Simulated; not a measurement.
# SrO6B2Sb, r2SCAN: a self-consistent calculation at fixed positions

Program: an electronic-structure code (development build), plane waves with its own PAW datasets. The cell is a known structure type with other elements put in, at an estimated volume. It was generated, and needn't be a real material.

## Input

Lengths are in Å, energies in eV and positions fractional. Keys for the starting density, mixing and convergence are left out.

```yaml
crystal:
  lattice:
    - [2.479883, 4.295281, 0.0]
    - [-2.479883, 4.295281, 0.0]
    - [-2.479883, 1.431757, 5.610558]
  atoms:
    - { symbol: Sr, position: [0.0, 0.0, 0.0] }
    - { symbol: O, position: [0.46, 0.213, 0.738] }
    - { symbol: O, position: [0.327, 0.722, 0.738] }
    - { symbol: O, position: [0.951, 0.589, 0.738] }
    - { symbol: O, position: [0.54, 0.787, 0.262] }
    - { symbol: O, position: [0.673, 0.278, 0.262] }
    - { symbol: O, position: [0.049, 0.411, 0.262] }
    - { symbol: B, position: [0.262, 0.476, 0.786] }
    - { symbol: B, position: [0.738, 0.524, 0.214] }
    - { symbol: Sb, position: [0.5, 0.0, 0.5] }
kpoints:
  mp_grid: { grid: [4, 5, 3], shift: [0.5, 0.0, 0.5] }
magnetization:
  spin_polarized: false
scf:
  occupations: { method: cold, width: 0.022 }
  lower_state_search: "off"
hamiltonian:
  pseudopotentials: { kind: paw }
  xc: r2scan
basis:
  ecutwfc: 500
```

## Result

- Free energy: -13784.5435 eV per cell, -1378.4543 eV per atom (its zero depends on the PAW datasets)
- Energy extrapolated to zero smearing: -13784.5434 eV per cell
- Valence electrons: 67
- k-points at the start of the run: 30
- Spin: not polarised

Electrons near each atom are the smooth valence density's integral over a sphere (radii in Å: Sr 1.40, O 0.95, B 1.15, Sb 1.40). The spheres may overlap, only waves up to 11 Å⁻¹ are summed, and the values aren't ionic charges.

| Atom | Electrons |
|---|---|
| Sr 1 | 8.00 |
| O 2 | 5.95 |
| O 3 | 5.95 |
| O 4 | 5.95 |
| O 5 | 5.95 |
| O 6 | 5.95 |
| O 7 | 5.95 |
| B 8 | 5.85 |
| B 9 | 5.85 |
| Sb 10 | 13.16 |

Long-wave Fourier components of the smooth valence density, as its integral over the cell times exp(-iG·r), in electrons:

| h k l | d, Å | Re | Im |
|---|---|---|---|
| 0 0 1 | 5.611 | -6.24 | 0.00 |
| 0 1 1 | 4.162 | -9.74 | 0.00 |
| 1 0 0 | 4.162 | -9.74 | 0.00 |
| 1 1 0 | 4.162 | -9.74 | 0.00 |
| 0 1 0 | 3.826 | 4.88 | 0.00 |
| 1 0 -1 | 3.826 | 4.88 | 0.00 |
| 1 1 1 | 3.826 | 4.88 | 0.00 |
| 1 1 -1 | 3.006 | 23.4 | 0.00 |
| 0 1 2 | 3.006 | 23.4 | 0.00 |
| 1 0 1 | 3.006 | 23.4 | 0.00 |
| 0 0 2 | 2.805 | -15.3 | 0.00 |
| 0 1 -1 | 2.650 | 0.53 | 0.00 |
| 1 0 -2 | 2.650 | 0.53 | 0.00 |
| 1 1 2 | 2.650 | 0.53 | 0.00 |

This state isn't known to be the ground state.
